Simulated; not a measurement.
# Cl12Be6, PBE: a self-consistent calculation at fixed positions

Program: an electronic-structure code (development build), plane waves with its own PAW datasets. The cell is a slab in vacuum. It was generated, and needn't be a real material.

## Input

Lengths are in Å, energies in eV and positions fractional. Keys for the starting density, mixing and convergence are left out.

```yaml
crystal:
  lattice:
    - [5.329734, 0.0, 0.0]
    - [2.68074, 5.607934, 0.0]
    - [0.0, 0.0, 28.23177993]
  atoms:
    - { symbol: Cl, position: [0.269188, 0.96776, 0.35207425] }
    - { symbol: Cl, position: [0.440662, 0.540853, 0.51359635] }
    - { symbol: Cl, position: [0.672184, 0.129552, 0.68289419] }
    - { symbol: Cl, position: [0.969106, 0.612893, 0.31781918] }
    - { symbol: Cl, position: [0.219553, 0.173257, 0.48053783] }
    - { symbol: Cl, position: [0.429962, 0.758557, 0.6436465] }
    - { symbol: Cl, position: [0.504073, 0.414354, 0.39932328] }
    - { symbol: Cl, position: [0.756282, 0.969959, 0.56270414] }
    - { symbol: Cl, position: [0.962369, 0.561423, 0.72883249] }
    - { symbol: Cl, position: [0.691055, 0.157253, 0.27116751] }
    - { symbol: Cl, position: [0.920765, 0.757014, 0.43539235] }
    - { symbol: Cl, position: [0.122366, 0.377042, 0.60268346] }
    - { symbol: Be, position: [0.166181, 0.707353, 0.3778667] }
    - { symbol: Be, position: [0.377018, 0.245617, 0.5385494] }
    - { symbol: Be, position: [0.568098, 0.875779, 0.71332213] }
    - { symbol: Be, position: [0.062679, 0.910225, 0.29353291] }
    - { symbol: Be, position: [0.269191, 0.467335, 0.4640894] }
    - { symbol: Be, position: [0.501589, 0.03349, 0.62557497] }
kpoints:
  mp_grid: { grid: [4, 3, 1], shift: [0.0, 0.0, 0.0] }
magnetization:
  spin_polarized: false
scf:
  occupations: { method: fermi_dirac }
hamiltonian:
  pseudopotentials: { kind: paw }
  xc: pbe
basis:
  ecutwfc: 420
```

## Result

- Free energy: -13531.6793 eV per cell, -751.7600 eV per atom (its zero depends on the PAW datasets)
- Energy extrapolated to zero smearing: -13531.6793 eV per cell
- Valence electrons: 96
- k-points at the start of the run: 7
- Spin: not polarised

Electrons near each atom are the smooth valence density's integral over a sphere (radii in Å: Cl 1.28, Be 1.31). The spheres may overlap, only waves up to 11 Å⁻¹ are summed, and the values aren't ionic charges.

| Atom | Electrons |
|---|---|
| Cl 1 | 6.25 |
| Cl 2 | 6.36 |
| Cl 3 | 6.25 |
| Cl 4 | 6.20 |
| Cl 5 | 6.32 |
| Cl 6 | 6.23 |
| Cl 7 | 6.29 |
| Cl 8 | 6.24 |
| Cl 9 | 6.15 |
| Cl 10 | 6.21 |
| Cl 11 | 6.29 |
| Cl 12 | 6.20 |
| Be 13 | 2.38 |
| Be 14 | 2.26 |
| Be 15 | 1.54 |
| Be 16 | 1.83 |
| Be 17 | 2.76 |
| Be 18 | 2.20 |

Long-wave Fourier components of the smooth valence density, as its integral over the cell times exp(-iG·r), in electrons:

| h k l | d, Å | Re | Im |
|---|---|---|---|
| 0 0 1 | 28.232 | -61.3 | -0.35 |
| 0 0 2 | 14.116 | 1.19 | 0.59 |
| 0 0 3 | 9.411 | 19.0 | -0.55 |
| 0 0 4 | 7.058 | -0.75 | 0.43 |
| 0 0 5 | 5.646 | -10.5 | -0.79 |
| 0 1 0 | 5.608 | -1.57 | 0.81 |
| 0 1 1 | 5.500 | 1.20 | -2.84 |
| 0 1 -1 | 5.500 | 2.43 | 2.05 |
| 0 1 2 | 5.212 | -7.33 | -5.65 |
| 0 1 -2 | 5.212 | 1.33 | 1.80 |
| 1 1 0 | 4.819 | -6.61 | 15.7 |
| 0 1 3 | 4.817 | 11.1 | 14.3 |
| 0 1 -3 | 4.817 | -2.58 | -2.94 |
| 1 0 0 | 4.809 | -1.10 | -0.73 |

This state isn't known to be the ground state.
